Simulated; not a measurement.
# O8KRu4, r2SCAN: a self-consistent calculation at fixed positions

Program: an electronic-structure code (development build), plane waves with its own PAW datasets. The cell is a slab in vacuum. It was generated, and needn't be a real material.

## Input

Lengths are in Å, energies in eV and positions fractional. Keys for the starting density, mixing and convergence are left out.

```yaml
crystal:
  lattice:
    - [3.050421, 0.0, 0.0]
    - [0.001937, 9.641969, 0.0]
    - [0.0, 0.0, 13.498176]
  atoms:
    - { symbol: O, position: [0.005689, 0.512891, 0.100865] }
    - { symbol: O, position: [0.522886, 0.308455, 0.030389] }
    - { symbol: O, position: [0.53787, 0.924412, 0.218956] }
    - { symbol: O, position: [0.964057, 0.134613, 0.313045] }
    - { symbol: K, position: [0.999173, 0.484528, 0.347336] }
    - { symbol: Ru, position: [0.058989, 0.330836, 0.084074] }
    - { symbol: Ru, position: [0.956348, 0.814053, 0.23487] }
    - { symbol: Ru, position: [0.521552, 0.137499, 0.218817] }
    - { symbol: Ru, position: [0.548151, 0.654437, 0.093527] }
    - { symbol: O, position: [0.004086, 0.137133, 0.119904] }
    - { symbol: O, position: [0.006577, 0.787828, 0.092483] }
    - { symbol: O, position: [0.486717, 0.339565, 0.205294] }
    - { symbol: O, position: [0.513428, 0.652696, 0.235273] }
kpoints:
  mp_grid: { grid: [6, 2, 1], shift: [0.5, 0.0, 0.0] }
magnetization:
  spin_polarized: false
scf:
  occupations: { method: fermi_dirac }
  lower_state_search: "off"
hamiltonian:
  pseudopotentials: { kind: paw }
  xc: r2scan
basis:
  ecutwfc: 500
```

## Result

- Free energy: -29640.1134 eV per cell, -2280.0087 eV per atom (its zero depends on the PAW datasets)
- Energy extrapolated to zero smearing: -29639.9200 eV per cell
- Valence electrons: 121
- k-points at the start of the run: 6
- Spin: not polarised

Electrons near each atom are the smooth valence density's integral over a sphere (radii in Å: O 0.95, K 1.40, Ru 1.40). The spheres may overlap, only waves up to 11 Å⁻¹ are summed, and the values aren't ionic charges.

| Atom | Electrons |
|---|---|
| O 1 | 5.85 |
| O 2 | 6.10 |
| O 3 | 5.91 |
| O 4 | 5.64 |
| K 5 | 7.84 |
| Ru 6 | 17.17 |
| Ru 7 | 16.06 |
| Ru 8 | 15.75 |
| Ru 9 | 15.69 |
| O 10 | 5.75 |
| O 11 | 5.74 |
| O 12 | 5.68 |
| O 13 | 5.72 |

Long-wave Fourier components of the smooth valence density, as its integral over the cell times exp(-iG·r), in electrons:

| h k l | d, Å | Re | Im |
|---|---|---|---|
| 0 0 1 | 13.498 | 46.9 | -89.0 |
| 0 1 0 | 9.642 | -8.26 | -4.78 |
| 0 1 1 | 7.846 | -10.5 | -5.64 |
| 0 1 -1 | 7.846 | -10.7 | -1.36 |
| 0 0 2 | 6.749 | -27.5 | -46.9 |
| 0 1 2 | 5.529 | -19.9 | -0.81 |
| 0 1 -2 | 5.529 | -21.6 | -12.5 |
| 0 2 0 | 4.821 | -21.3 | -4.65 |
| 0 2 1 | 4.540 | -24.7 | 15.3 |
| 0 2 -1 | 4.540 | -11.8 | -11.3 |
| 0 0 3 | 4.499 | -11.2 | -6.09 |
| 0 1 3 | 4.077 | -14.6 | 21.1 |
| 0 1 -3 | 4.077 | -3.17 | -32.6 |
| 0 2 2 | 3.923 | -0.55 | 25.0 |

This state isn't known to be the ground state.
